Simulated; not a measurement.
# YRu3B2, r2SCAN: a self-consistent calculation at fixed positions

Program: an electronic-structure code (development build), plane waves with its own PAW datasets. The cell is a known structure type with other elements put in, then strained and with its atoms displaced. It was generated, and needn't be a real material.

## Input

Lengths are in Å, energies in eV and positions fractional. Keys for the starting density, mixing and convergence are left out.

```yaml
crystal:
  lattice:
    - [5.626689, 0.027754, -0.023089]
    - [-2.789309, 4.750655, -0.033569]
    - [-0.012481, -0.028158, 3.022658]
  atoms:
    - { symbol: "Y", position: [0.002153, 0.009085, 0.01492] }
    - { symbol: Ru, position: [0.497131, 0.006665, 0.500025] }
    - { symbol: Ru, position: [0.505736, 0.494417, 0.485989] }
    - { symbol: Ru, position: [0.956883, 0.478817, 0.510622] }
    - { symbol: B, position: [0.334586, 0.695444, 0.00671] }
    - { symbol: B, position: [0.665511, 0.338898, 0.045433] }
kpoints:
  mp_grid: { grid: [4, 4, 6], shift: [0.5, 0.5, 0.5] }
magnetization:
  spin_polarized: false
scf:
  occupations: { method: gaussian, width: 0.0506 }
  lower_state_search: "off"
hamiltonian:
  pseudopotentials: { kind: paw }
  xc: r2scan
basis:
  ecutwfc: 500
```

## Result

- Free energy: -21847.0248 eV per cell, -3641.1708 eV per atom (its zero depends on the PAW datasets)
- Energy extrapolated to zero smearing: -21847.0217 eV per cell
- Valence electrons: 65
- k-points at the start of the run: 48
- Spin: not polarised

Electrons near each atom are the smooth valence density's integral over a sphere (radii in Å: Y 1.40, Ru 1.40, B 1.15). The spheres may overlap, only waves up to 11 Å⁻¹ are summed, and the values aren't ionic charges.

| Atom | Electrons |
|---|---|
| Y 1 | 8.92 |
| Ru 2 | 15.61 |
| Ru 3 | 15.48 |
| Ru 4 | 15.55 |
| B 5 | 2.93 |
| B 6 | 3.47 |

Long-wave Fourier components of the smooth valence density, as the integral over the cell of the density times exp(-iG·r), in electrons:

| h k l | d, Å | Re | Im |
|---|---|---|---|
| 1 0 0 | 4.866 | -7.86 | 3.66 |
| 1 -1 0 | 4.824 | -7.46 | -3.44 |
| 0 1 0 | 4.764 | -6.92 | -2.98 |
| 0 0 1 | 3.022 | -21.1 | -1.22 |
| 2 -1 0 | 2.813 | -1.20 | -1.56 |
| 1 1 0 | 2.777 | -1.28 | -4.01 |
| 1 -2 0 | 2.754 | -1.99 | 1.10 |
| 1 0 -1 | 2.587 | 11.7 | -3.52 |
| 0 1 -1 | 2.574 | 11.7 | 1.62 |
| 1 -1 1 | 2.564 | 11.1 | 0.81 |
| 1 -1 -1 | 2.558 | 11.5 | 3.76 |
| 1 0 1 | 2.548 | 11.7 | -1.36 |
| 0 1 1 | 2.531 | 11.1 | 1.55 |
| 2 0 0 | 2.433 | 24.9 | 3.62 |

This state isn't known to be the ground state.
